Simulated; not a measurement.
# Au8In12K2H, a composed functional: a self-consistent calculation at fixed positions

Program: an electronic-structure code (development build), plane waves with its own PAW datasets. The cell is a crystal's, with a point defect. It was generated, and needn't be a real material. It carries a charge of -2 e.

## Input

Lengths are in Å, energies in eV and positions fractional. Keys for the starting density, mixing and convergence are left out.

```yaml
crystal:
  lattice:
    - [7.907893, -0.04534, -0.008125]
    - [-3.993212, 7.037356, 0.021624]
    - [-0.008955, 0.022353, 8.774379]
  atoms:
    - { symbol: Au, position: [0.310622, 0.648786, 0.003305] }
    - { symbol: Au, position: [0.332601, 0.651744, 0.52001] }
    - { symbol: Au, position: [0.788828, 0.196719, 0.251762] }
    - { symbol: Au, position: [0.804491, 0.205104, 0.766796] }
    - { symbol: Au, position: [0.460719, 0.204205, 0.268421] }
    - { symbol: Au, position: [0.410028, 0.205724, 0.728941] }
    - { symbol: Au, position: [0.815946, 0.583923, 0.219844] }
    - { symbol: Au, position: [0.800023, 0.556862, 0.744691] }
    - { symbol: In, position: [0.200542, 0.796694, 0.270465] }
    - { symbol: In, position: [0.194008, 0.811242, 0.740856] }
    - { symbol: In, position: [0.596134, 0.801024, 0.270365] }
    - { symbol: In, position: [0.596819, 0.774737, 0.739866] }
    - { symbol: In, position: [0.170448, 0.365769, 0.265533] }
    - { symbol: In, position: [0.178288, 0.386143, 0.753197] }
    - { symbol: In, position: [0.509239, 0.461696, 0.996486] }
    - { symbol: In, position: [0.556429, 0.496948, 0.485993] }
    - { symbol: In, position: [0.92139, 0.438097, 0.029033] }
    - { symbol: In, position: [0.944618, 0.463225, 0.512982] }
    - { symbol: In, position: [0.504004, 0.055965, 0.970036] }
    - { symbol: In, position: [0.516716, 0.059848, 0.521914] }
    - { symbol: K, position: [0.985323, 0.001696, 0.01442] }
    - { symbol: K, position: [0.960503, 0.980617, 0.486863] }
    - { symbol: H, position: [0.617033, 0.852583, 0.031223] }
kpoints:
  mp_grid: { grid: [3, 3, 2], shift: [0.5, 0.0, 0.5] }
magnetization:
  spin_polarized: false
scf:
  occupations: { method: fermi_dirac, width: 0.0406 }
  lower_state_search: "off"
hamiltonian:
  pseudopotentials: { kind: paw }
  xc: { exchange: { pbe: 0.51, b88: 0.49 }, correlation: pbe }
total_charge: -2
basis:
  ecutwfc: 420
```

## Result

- Free energy: -175714.2062 eV per cell, -7639.7481 eV per atom (its zero depends on the PAW datasets)
- Energy extrapolated to zero smearing: -175714.1841 eV per cell
- Valence electrons: 329
- k-points at the start of the run: 9
- Spin: not polarised

Electrons near each atom are the smooth valence density's integral over a sphere (radii in Å: Au 1.40, In 1.40, K 1.40, H 0.66). The spheres may overlap, only waves up to 11 Å⁻¹ are summed, and the values aren't ionic charges.

| Atom | Electrons |
|---|---|
| Au 1 | 18.04 |
| Au 2 | 18.18 |
| Au 3 | 18.10 |
| Au 4 | 18.03 |
| Au 5 | 17.98 |
| Au 6 | 18.04 |
| Au 7 | 18.06 |
| Au 8 | 17.98 |
| In 9 | 11.57 |
| In 10 | 11.59 |
| In 11 | 11.59 |
| In 12 | 11.58 |
| In 13 | 11.56 |
| In 14 | 11.65 |
| In 15 | 11.54 |
| In 16 | 11.62 |
| In 17 | 11.80 |
| In 18 | 11.65 |
| In 19 | 11.59 |
| In 20 | 11.69 |
| K 21 | 7.90 |
| K 22 | 7.92 |
| H 23 | 0.61 |

Long-wave Fourier components of the smooth valence density, as the integral over the cell of the density times exp(-iG·r), in electrons:

| h k l | d, Å | Re | Im |
|---|---|---|---|
| 0 0 1 | 8.774 | -4.56 | 2.55 |
| 0 1 0 | 7.014 | -41.4 | -12.1 |
| 1 -1 0 | 6.922 | -48.2 | -3.47 |
| 1 0 0 | 6.855 | -34.4 | 10.5 |
| 0 1 1 | 5.492 | -1.36 | -5.02 |
| 0 1 -1 | 5.465 | -3.23 | -1.82 |
| 1 -1 -1 | 5.446 | -1.78 | -0.45 |
| 1 -1 1 | 5.423 | -1.85 | 2.59 |
| 1 0 1 | 5.404 | 13.0 | -0.95 |
| 1 0 -1 | 5.400 | -1.03 | 6.17 |
| 0 0 2 | 4.387 | -45.7 | -5.44 |
| 1 -2 0 | 4.045 | 5.58 | -7.98 |
| 1 1 0 | 4.005 | 3.65 | -2.24 |
| 2 -1 0 | 3.954 | 4.67 | 8.76 |

This state isn't known to be the ground state.
